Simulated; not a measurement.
# Tl2Na2, r2SCAN: a self-consistent calculation at fixed positions

Program: an electronic-structure code (development build), plane waves with its own PAW datasets. The cell is a known structure type with other elements put in, at an estimated volume, with no exact symmetry. It was generated, and needn't be a real material.

## Input

Lengths are in Å, energies in eV and positions fractional. Keys for the starting density, mixing and convergence are left out.

```yaml
crystal:
  lattice:
    - [0.01334361, 3.71579546, 3.68507529]
    - [3.70293964, 7.691e-05, 3.698343]
    - [3.68497206, 3.71109458, 0.01804449]
  atoms:
    - { symbol: Tl, position: [0.520657, 0.505975, 0.494423] }
    - { symbol: Tl, position: [0.764422, 0.754485, 0.740567] }
    - { symbol: Na, position: [0.986609, 0.98228, 0.005391] }
    - { symbol: Na, position: [0.251407, 0.273669, 0.248548] }
kpoints:
  mp_grid: { grid: [4, 4, 4], shift: [0.0, 0.0, 0.5] }
magnetization:
  spin_polarized: false
scf:
  occupations: { method: methfessel_paxton, width: 0.0153 }
  lower_state_search: "off"
hamiltonian:
  pseudopotentials: { kind: paw }
  xc: r2scan
basis:
  ecutwfc: 500
```

## Result

- Free energy: -25894.9996 eV per cell, -6473.7499 eV per atom (its zero depends on the PAW datasets)
- Energy extrapolated to zero smearing: -25894.9996 eV per cell
- Valence electrons: 44
- k-points at the start of the run: 32
- Spin: not polarised

Electrons near each atom are the smooth valence density's integral over a sphere (radii in Å: Tl 1.40, Na 1.40). The spheres may overlap, only waves up to 11 Å⁻¹ are summed, and the values aren't ionic charges.

| Atom | Electrons |
|---|---|
| Tl 1 | 11.33 |
| Tl 2 | 11.33 |
| Na 3 | 8.27 |
| Na 4 | 8.27 |

Long-wave Fourier components of the smooth valence density, as its integral over the cell times exp(-iG·r), in electrons:

| h k l | d, Å | Re | Im |
|---|---|---|---|
| 1 1 1 | 4.278 | -1.39 | 0.47 |
| 0 1 0 | 4.278 | -2.79 | 3.17 |
| 1 0 0 | 4.257 | -1.05 | 3.69 |
| 0 0 1 | 4.250 | -2.36 | 1.28 |
| 1 0 1 | 3.713 | -0.04 | -0.19 |
| 0 1 1 | 3.687 | 0.05 | 1.26 |
| 1 1 0 | 3.683 | -0.10 | 2.12 |
| 1 -1 0 | 2.618 | 24.0 | -0.20 |
| 1 2 1 | 2.617 | 23.5 | -1.64 |
| 2 1 1 | 2.616 | 23.6 | -1.83 |
| 1 1 2 | 2.615 | 24.0 | -0.64 |
| 0 1 -1 | 2.613 | 24.0 | -1.01 |
| 1 0 -1 | 2.595 | 23.8 | -1.19 |
| 2 1 2 | 2.238 | 0.73 | 1.12 |

This state isn't known to be the ground state.
